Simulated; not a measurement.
# SnS4Ni2, PBE: a self-consistent calculation at fixed positions

Program: an electronic-structure code (development build), plane waves with its own PAW datasets. The cell is a crystal's, with a point defect. It was generated, and needn't be a real material.

## Input

Lengths are in Å, energies in eV and positions fractional. Keys for the starting density, mixing and convergence are left out.

```yaml
crystal:
  lattice:
    - [-0.001042, 5.547866, -0.001095]
    - [5.546062, -0.001042, -5.2e-05]
    - [2.772562, 2.774485, -5.436836]
  atoms:
    - { symbol: Sn, position: [0.499698, 0.503567, 0.997987] }
    - { symbol: S, position: [0.4035, 0.406944, 0.704073] }
    - { symbol: S, position: [0.604197, 0.126036, 0.271725] }
    - { symbol: S, position: [0.863718, 0.876642, 0.741081] }
    - { symbol: S, position: [0.134812, 0.608278, 0.266272] }
    - { symbol: Ni, position: [0.749455, 0.25603, 0.494267] }
    - { symbol: Ni, position: [0.248311, 0.745084, 0.510206] }
kpoints:
  mp_grid: { grid: [4, 4, 4], shift: [0.0, 0.0, 0.5] }
magnetization:
  spin_polarized: false
scf:
  occupations: { method: fermi_dirac }
  lower_state_search: "off"
hamiltonian:
  pseudopotentials: { kind: paw }
  xc: pbe
basis:
  ecutwfc: 420
```

## Result

- Free energy: -21312.9456 eV per cell, -3044.7065 eV per atom (its zero depends on the PAW datasets)
- Energy extrapolated to zero smearing: -21312.8134 eV per cell
- Valence electrons: 74
- k-points at the start of the run: 32
- Spin: not polarised

Electrons near each atom are the smooth valence density's integral over a sphere (radii in Å: Sn 1.40, S 1.32, Ni 1.38). The spheres may overlap, only waves up to 11 Å⁻¹ are summed, and the values aren't ionic charges.

| Atom | Electrons |
|---|---|
| Sn 1 | 12.42 |
| S 2 | 5.34 |
| S 3 | 5.31 |
| S 4 | 5.33 |
| S 5 | 5.33 |
| Ni 6 | 17.55 |
| Ni 7 | 17.56 |

Long-wave Fourier components of the smooth valence density, as its integral over the cell times exp(-iG·r), in electrons:

| h k l | d, Å | Re | Im |
|---|---|---|---|
| 0 0 1 | 5.436 | -23.8 | 0.46 |
| 1 0 1 | 4.942 | -9.89 | 0.32 |
| 1 0 0 | 4.941 | -12.1 | 0.19 |
| 0 1 1 | 4.941 | -11.7 | 0.77 |
| 0 1 0 | 4.940 | -12.8 | 0.56 |
| 1 -1 0 | 3.923 | -20.1 | 0.42 |
| 1 1 1 | 3.922 | -20.2 | -0.13 |
| 1 -1 1 | 3.182 | 35.7 | 11.4 |
| 1 1 2 | 3.181 | 36.4 | -11.9 |
| 1 -1 -1 | 3.181 | 36.2 | -10.5 |
| 1 1 0 | 3.180 | 36.6 | 11.1 |
| 1 0 2 | 3.035 | -10.9 | 0.28 |
| 0 1 2 | 3.034 | -6.48 | 0.55 |
| 0 1 -1 | 3.034 | -4.58 | 0.72 |

This state isn't known to be the ground state.
